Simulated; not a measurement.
# Mg2S2O8, a composed functional: a self-consistent calculation at fixed positions

Program: an electronic-structure code (development build), plane waves with its own PAW datasets. The cell is strained, with displaced atoms. It was generated, and needn't be a real material.

## Input

Lengths are in Å, energies in eV and positions fractional. Keys for the starting density, mixing and convergence are left out.

```yaml
crystal:
  lattice:
    - [2.538679, 4.007567, 0.115506]
    - [2.604462, -4.050782, -0.05896]
    - [-0.070748, -0.143398, -6.522739]
  atoms:
    - { symbol: Mg, position: [0.000715, 0.989975, 0.011504] }
    - { symbol: Mg, position: [0.96107, 0.963084, 0.497825] }
    - { symbol: S, position: [0.338569, 0.6393, 0.750374] }
    - { symbol: S, position: [0.647664, 0.327907, 0.246425] }
    - { symbol: O, position: [0.235766, 0.757457, 0.93842] }
    - { symbol: O, position: [0.745483, 0.264623, 0.431564] }
    - { symbol: O, position: [0.763764, 0.251821, 0.052397] }
    - { symbol: O, position: [0.247756, 0.759872, 0.56722] }
    - { symbol: O, position: [0.663019, 0.736037, 0.754362] }
    - { symbol: O, position: [0.306226, 0.237676, 0.233922] }
    - { symbol: O, position: [0.789339, 0.701567, 0.239783] }
    - { symbol: O, position: [0.233199, 0.320755, 0.763331] }
kpoints:
  mp_grid: { grid: [4, 4, 3], shift: [0.5, 0.5, 0.5] }
magnetization:
  spin_polarized: false
scf:
  occupations: { method: fermi_dirac, width: 0.0107 }
  lower_state_search: "off"
hamiltonian:
  pseudopotentials: { kind: paw }
  xc: { exchange: r2scan, correlation: pbe }
basis:
  ecutwfc: 500
```

## Result

- Free energy: -10216.3023 eV per cell, -851.3585 eV per atom (its zero depends on the PAW datasets)
- Energy extrapolated to zero smearing: -10216.3023 eV per cell
- Valence electrons: 80
- k-points at the start of the run: 24
- Spin: not polarised

Electrons near each atom are the smooth valence density's integral over a sphere (radii in Å: Mg 1.40, S 1.32, O 0.95). The spheres may overlap, only waves up to 11 Å⁻¹ are summed, and the values aren't ionic charges.

| Atom | Electrons |
|---|---|
| Mg 1 | 9.61 |
| Mg 2 | 9.17 |
| S 3 | 10.83 |
| S 4 | 10.00 |
| O 5 | 5.95 |
| O 6 | 6.20 |
| O 7 | 5.94 |
| O 8 | 6.09 |
| O 9 | 6.15 |
| O 10 | 6.01 |
| O 11 | 5.91 |
| O 12 | 6.14 |

Long-wave Fourier components of the smooth valence density, as the integral over the cell of the density times exp(-iG·r), in electrons:

| h k l | d, Å | Re | Im |
|---|---|---|---|
| 0 0 1 | 6.517 | 2.12 | -0.48 |
| 0 1 0 | 4.368 | 7.98 | 2.43 |
| 1 0 0 | 4.300 | 9.95 | 1.09 |
| 1 -1 0 | 4.026 | 10.7 | -1.54 |
| 1 0 -1 | 3.661 | -12.4 | -0.23 |
| 0 1 1 | 3.636 | -12.7 | -4.08 |
| 0 1 -1 | 3.620 | 13.1 | 0.28 |
| 1 0 1 | 3.521 | 13.9 | -4.08 |
| 1 -1 -1 | 3.494 | 15.0 | 0.51 |
| 1 -1 1 | 3.360 | -12.8 | -0.77 |
| 0 0 2 | 3.258 | 4.05 | -1.02 |
| 1 0 -2 | 2.651 | 18.4 | 2.98 |
| 0 1 2 | 2.618 | 18.8 | 0.27 |
| 0 1 -2 | 2.606 | 17.1 | 2.90 |

This state isn't known to be the ground state.
